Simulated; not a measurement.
# TeK, a composed functional: a self-consistent calculation at fixed positions

Program: an electronic-structure code (development build), plane waves with its own PAW datasets. The cell is a known structure type with other elements put in, at an estimated volume. It was generated, and needn't be a real material.

## Input

Lengths are in Å, energies in eV and positions fractional. Keys for the starting density, mixing and convergence are left out.

```yaml
crystal:
  lattice:
    - [0.0, 3.39281, 3.39281]
    - [3.39281, 0.0, 3.39281]
    - [3.39281, 3.39281, 0.0]
  atoms:
    - { symbol: Te, position: [0.25, 0.25, 0.25] }
    - { symbol: K, position: [0.0, 0.0, 0.0] }
kpoints:
  mp_grid: { grid: [5, 5, 5], shift: [0.0, 0.0, 0.0] }
magnetization:
  spin_polarized: false
scf:
  occupations: { method: fermi_dirac }
  lower_state_search: "off"
hamiltonian:
  pseudopotentials: { kind: paw }
  xc: { exchange: rpw86, correlation: vwn5 }
basis:
  ecutwfc: 420
```

## Result

- Free energy: -8667.6125 eV per cell, -4333.8063 eV per atom (its zero depends on the PAW datasets)
- Energy extrapolated to zero smearing: -8667.5183 eV per cell
- Valence electrons: 25
- k-points at the start of the run: 10
- Spin: not polarised

Electrons near each atom are the smooth valence density's integral over a sphere (radii in Å: Te 1.40, K 1.40). The spheres may overlap, only waves up to 11 Å⁻¹ are summed, and the values aren't ionic charges.

| Atom | Electrons |
|---|---|
| Te 1 | 14.18 |
| K 2 | 8.02 |

Long-wave Fourier components of the smooth valence density, as its integral over the cell times exp(-iG·r), in electrons:

| h k l | d, Å | Re | Im |
|---|---|---|---|
| 0 1 0 | 3.918 | 6.13 | -11.5 |
| 1 0 0 | 3.918 | 6.13 | -11.5 |
| 0 0 1 | 3.918 | 6.13 | -11.5 |
| 1 1 1 | 3.918 | 6.13 | 11.5 |
| 1 1 0 | 3.393 | -4.79 | 0.00 |
| 0 1 1 | 3.393 | -4.79 | 0.00 |
| 1 0 1 | 3.393 | -4.79 | 0.00 |
| 1 2 1 | 2.399 | 11.5 | 0.00 |
| 1 -1 0 | 2.399 | 11.5 | 0.00 |
| 2 1 1 | 2.399 | 11.5 | 0.00 |
| 0 1 -1 | 2.399 | 11.5 | 0.00 |
| 1 0 -1 | 2.399 | 11.5 | 0.00 |
| 1 1 2 | 2.399 | 11.5 | 0.00 |
| 0 2 1 | 2.046 | 3.10 | 6.15 |

This state isn't known to be the ground state.
